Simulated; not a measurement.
# Ge4F8, r2SCAN: a self-consistent calculation at fixed positions

Program: an electronic-structure code (development build), plane waves with its own PAW datasets. The cell is disordered. It was generated, and needn't be a real material.

## Input

Lengths are in Å, energies in eV and positions fractional. Keys for the starting density, mixing and convergence are left out.

```yaml
crystal:
  lattice:
    - [5.242166, -1.357443, 0.174368]
    - [-1.006053, 5.828318, 1.002975]
    - [-0.554064, -0.329065, 6.793349]
  atoms:
    - { symbol: Ge, position: [0.745975, 0.623941, 0.554409] }
    - { symbol: Ge, position: [0.036067, 0.779032, 0.131461] }
    - { symbol: Ge, position: [0.106538, 0.33243, 0.974339] }
    - { symbol: Ge, position: [0.584307, 0.072992, 0.741824] }
    - { symbol: F, position: [0.988364, 0.10673, 0.460372] }
    - { symbol: F, position: [0.60411, 0.658914, 0.914695] }
    - { symbol: F, position: [0.6666, 0.011397, 0.25166] }
    - { symbol: F, position: [0.438785, 0.631611, 0.212859] }
    - { symbol: F, position: [0.144643, 0.461063, 0.559953] }
    - { symbol: F, position: [0.062163, 0.979145, 0.7579] }
    - { symbol: F, position: [0.402864, 0.274118, 0.3584] }
    - { symbol: F, position: [0.320671, 0.844884, 0.451035] }
kpoints:
  mp_grid: { grid: [4, 4, 3], shift: [0.5, 0.0, 0.0] }
magnetization:
  spin_polarized: false
scf:
  occupations: { method: gaussian, width: 0.0106 }
  lower_state_search: "off"
hamiltonian:
  pseudopotentials: { kind: paw }
  xc: r2scan
basis:
  ecutwfc: 500
```

## Result

- Free energy: -23671.1049 eV per cell, -1972.5921 eV per atom (its zero depends on the PAW datasets)
- Energy extrapolated to zero smearing: -23671.1045 eV per cell
- Valence electrons: 112
- k-points at the start of the run: 24
- Spin: not polarised

Electrons near each atom are the smooth valence density's integral over a sphere (radii in Å: Ge 1.40, F 0.96). The spheres may overlap, only waves up to 11 Å⁻¹ are summed, and the values aren't ionic charges.

| Atom | Electrons |
|---|---|
| Ge 1 | 12.00 |
| Ge 2 | 12.08 |
| Ge 3 | 12.11 |
| Ge 4 | 12.01 |
| F 5 | 6.50 |
| F 6 | 6.62 |
| F 7 | 6.51 |
| F 8 | 6.55 |
| F 9 | 6.54 |
| F 10 | 6.61 |
| F 11 | 6.52 |
| F 12 | 6.55 |

Long-wave Fourier components of the smooth valence density, as its integral over the cell times exp(-iG·r), in electrons:

| h k l | d, Å | Re | Im |
|---|---|---|---|
| 0 0 1 | 6.762 | -7.50 | -0.27 |
| 0 1 0 | 5.450 | 4.96 | 8.36 |
| 1 0 0 | 4.964 | 4.13 | -1.95 |
| 1 -1 0 | 4.729 | 8.53 | 7.67 |
| 0 1 1 | 4.543 | 6.12 | 4.09 |
| 1 -1 -1 | 4.057 | 1.40 | 8.96 |
| 1 0 1 | 4.042 | -1.46 | -3.65 |
| 0 1 -1 | 3.996 | -11.0 | -2.57 |
| 1 0 -1 | 3.962 | 15.9 | -5.25 |
| 1 -1 1 | 3.716 | 1.50 | 6.11 |
| 0 0 2 | 3.381 | 5.42 | -3.20 |
| 1 1 0 | 3.104 | -8.76 | 2.41 |
| 0 1 2 | 3.057 | -7.93 | 6.59 |
| 1 -2 0 | 2.934 | -32.2 | -9.31 |

This state isn't known to be the ground state.
